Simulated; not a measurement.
# F6KYCs2, r2SCAN: a self-consistent calculation at fixed positions

Program: an electronic-structure code (development build), plane waves with its own PAW datasets. The cell matches entry 1539460 of the Crystallography Open Database, at 1.040 times its volume per atom.

## Input

Lengths are in Å, energies in eV and positions fractional. Keys for the starting density, mixing and convergence are left out.

```yaml
crystal:
  lattice:
    - [0.0, 4.784826, 4.784826]
    - [4.784826, 0.0, 4.784826]
    - [4.784826, 4.784826, 0.0]
  atoms:
    - { symbol: F, position: [0.775, 0.225, 0.225] }
    - { symbol: F, position: [0.225, 0.775, 0.225] }
    - { symbol: F, position: [0.225, 0.775, 0.775] }
    - { symbol: F, position: [0.775, 0.225, 0.775] }
    - { symbol: F, position: [0.225, 0.225, 0.775] }
    - { symbol: F, position: [0.775, 0.775, 0.225] }
    - { symbol: K, position: [0.5, 0.5, 0.5] }
    - { symbol: "Y", position: [0.0, 0.0, 0.0] }
    - { symbol: Cs, position: [0.25, 0.25, 0.25] }
    - { symbol: Cs, position: [0.75, 0.75, 0.75] }
kpoints:
  mp_grid: { grid: [3, 3, 3], shift: [0.0, 0.0, 0.0] }
magnetization:
  spin_polarized: false
scf:
  occupations: { method: fermi_dirac, width: 0.0214 }
  lower_state_search: "off"
hamiltonian:
  pseudopotentials: { kind: paw }
  xc: r2scan
basis:
  ecutwfc: 500
```

## Result

- Free energy: -21651.1174 eV per cell, -2165.1117 eV per atom (its zero depends on the PAW datasets)
- Energy extrapolated to zero smearing: -21651.1174 eV per cell
- Valence electrons: 80
- k-points at the start of the run: 4
- Spin: not polarised

Electrons near each atom are the smooth valence density's integral over a sphere (radii in Å: F 0.96, K 1.40, Y 1.40, Cs 1.40). The spheres may overlap, only waves up to 11 Å⁻¹ are summed, and the values aren't ionic charges.

| Atom | Electrons |
|---|---|
| F 1 | 6.74 |
| F 2 | 6.74 |
| F 3 | 6.74 |
| F 4 | 6.74 |
| F 5 | 6.74 |
| F 6 | 6.74 |
| K 7 | 7.86 |
| Y 8 | 9.12 |
| Cs 9 | 6.67 |
| Cs 10 | 6.67 |

Long-wave Fourier components of the smooth valence density, as its integral over the cell times exp(-iG·r), in electrons:

| h k l | d, Å | Re | Im |
|---|---|---|---|
| 0 0 1 | 5.525 | 7.27 | 0.00 |
| 0 1 0 | 5.525 | 7.27 | 0.00 |
| 1 0 0 | 5.525 | 7.27 | 0.00 |
| 1 1 1 | 5.525 | 7.27 | 0.00 |
| 0 1 1 | 4.785 | 17.1 | 0.00 |
| 1 0 1 | 4.785 | 17.1 | 0.00 |
| 1 1 0 | 4.785 | 17.1 | 0.00 |
| 1 2 1 | 3.383 | 8.29 | 0.00 |
| 2 1 1 | 3.383 | 8.29 | 0.00 |
| 0 1 -1 | 3.383 | 8.29 | 0.00 |
| 1 0 -1 | 3.383 | 8.29 | 0.00 |
| 1 1 2 | 3.383 | 8.29 | 0.00 |
| 1 -1 0 | 3.383 | 8.29 | 0.00 |
| 0 1 2 | 2.885 | -1.38 | 0.00 |

This state isn't known to be the ground state.
